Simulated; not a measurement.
# Mn2Cr4S8LiSi3Pd, PBE: a self-consistent calculation at fixed positions

Program: an electronic-structure code (development build), plane waves with its own PAW datasets. The cell is a stack of two films. It was generated, and needn't be a real material.

## Input

Lengths are in Å, energies in eV and positions fractional. Keys for the starting density, mixing and convergence are left out.

```yaml
crystal:
  lattice:
    - [6.450622, 0.045808, -0.138984]
    - [2.484621, 5.029006, -0.00789]
    - [-0.240415, 0.101434, 11.120907]
  atoms:
    - { symbol: Mn, position: [0.96226, 0.660524, 0.551169] }
    - { symbol: Mn, position: [0.911998, 0.680338, 0.063862] }
    - { symbol: Cr, position: [0.410219, 0.177173, 0.314264] }
    - { symbol: Cr, position: [0.94775, 0.135471, 0.290443] }
    - { symbol: Cr, position: [0.606997, 0.323965, 0.653448] }
    - { symbol: Cr, position: [0.432589, 0.672007, 0.291052] }
    - { symbol: S, position: [0.094177, 0.888382, 0.15031] }
    - { symbol: S, position: [0.308374, 0.460912, 0.44914] }
    - { symbol: S, position: [0.282181, 0.988856, 0.448105] }
    - { symbol: S, position: [0.702263, 0.055465, 0.467503] }
    - { symbol: S, position: [0.545647, 0.866652, 0.128637] }
    - { symbol: S, position: [0.745368, 0.507949, 0.458725] }
    - { symbol: S, position: [0.093582, 0.323462, 0.127076] }
    - { symbol: S, position: [0.575766, 0.324756, 0.163679] }
    - { symbol: Li, position: [0.919678, 0.111105, 0.784058] }
    - { symbol: Si, position: [0.812019, 0.138503, 0.956141] }
    - { symbol: Si, position: [0.687746, 0.691688, 0.834514] }
    - { symbol: Pd, position: [0.235402, 0.442897, 0.892093] }
    - { symbol: Si, position: [0.33612, 0.878575, 0.724906] }
kpoints:
  mp_grid: { grid: [3, 4, 2], shift: [0.5, 0.0, 0.5] }
magnetization:
  spin_polarized: false
scf:
  occupations: { method: fermi_dirac }
  lower_state_search: "off"
hamiltonian:
  pseudopotentials: { kind: paw }
  xc: pbe
basis:
  ecutwfc: 420
```

## Result

- Free energy: -37600.1490 eV per cell, -1978.9552 eV per atom (its zero depends on the PAW datasets)
- Energy extrapolated to zero smearing: -37599.7097 eV per cell
- Valence electrons: 167
- k-points at the start of the run: 12
- Spin: not polarised

Electrons near each atom are the smooth valence density's integral over a sphere (radii in Å: Mn 1.40, Cr 1.40, S 1.32, Li 1.40, Si 1.40, Pd 1.40). The spheres may overlap, only waves up to 11 Å⁻¹ are summed, and the values aren't ionic charges.

| Atom | Electrons |
|---|---|
| Mn 1 | 14.48 |
| Mn 2 | 15.23 |
| Cr 3 | 13.95 |
| Cr 4 | 13.51 |
| Cr 5 | 12.86 |
| Cr 6 | 13.59 |
| S 7 | 5.70 |
| S 8 | 5.55 |
| S 9 | 5.36 |
| S 10 | 5.43 |
| S 11 | 5.30 |
| S 12 | 5.35 |
| S 13 | 5.67 |
| S 14 | 5.38 |
| Li 15 | 3.17 |
| Si 16 | 2.89 |
| Si 17 | 2.92 |
| Pd 18 | 16.90 |
| Si 19 | 2.94 |

Long-wave Fourier components of the smooth valence density, as its integral over the cell times exp(-iG·r), in electrons:

| h k l | d, Å | Re | Im |
|---|---|---|---|
| 0 0 1 | 11.112 | -8.93 | -30.8 |
| 1 0 0 | 5.758 | 1.88 | -3.28 |
| 0 0 2 | 5.556 | -2.87 | 3.18 |
| 1 0 -1 | 5.213 | 18.5 | -11.5 |
| 1 1 0 | 5.075 | -2.61 | 22.5 |
| 1 0 1 | 5.018 | 7.91 | -3.78 |
| 0 1 0 | 5.011 | -18.0 | -5.44 |
| 1 1 -1 | 4.656 | 3.89 | 8.03 |
| 0 1 1 | 4.600 | -4.79 | -12.3 |
| 1 1 1 | 4.577 | -28.6 | 2.46 |
| 0 1 -1 | 4.536 | -7.71 | 23.9 |
| 1 0 -2 | 4.095 | -3.44 | 20.3 |
| 1 0 2 | 3.908 | 50.5 | -4.05 |
| 1 1 -2 | 3.790 | -32.6 | 20.8 |

This state isn't known to be the ground state.
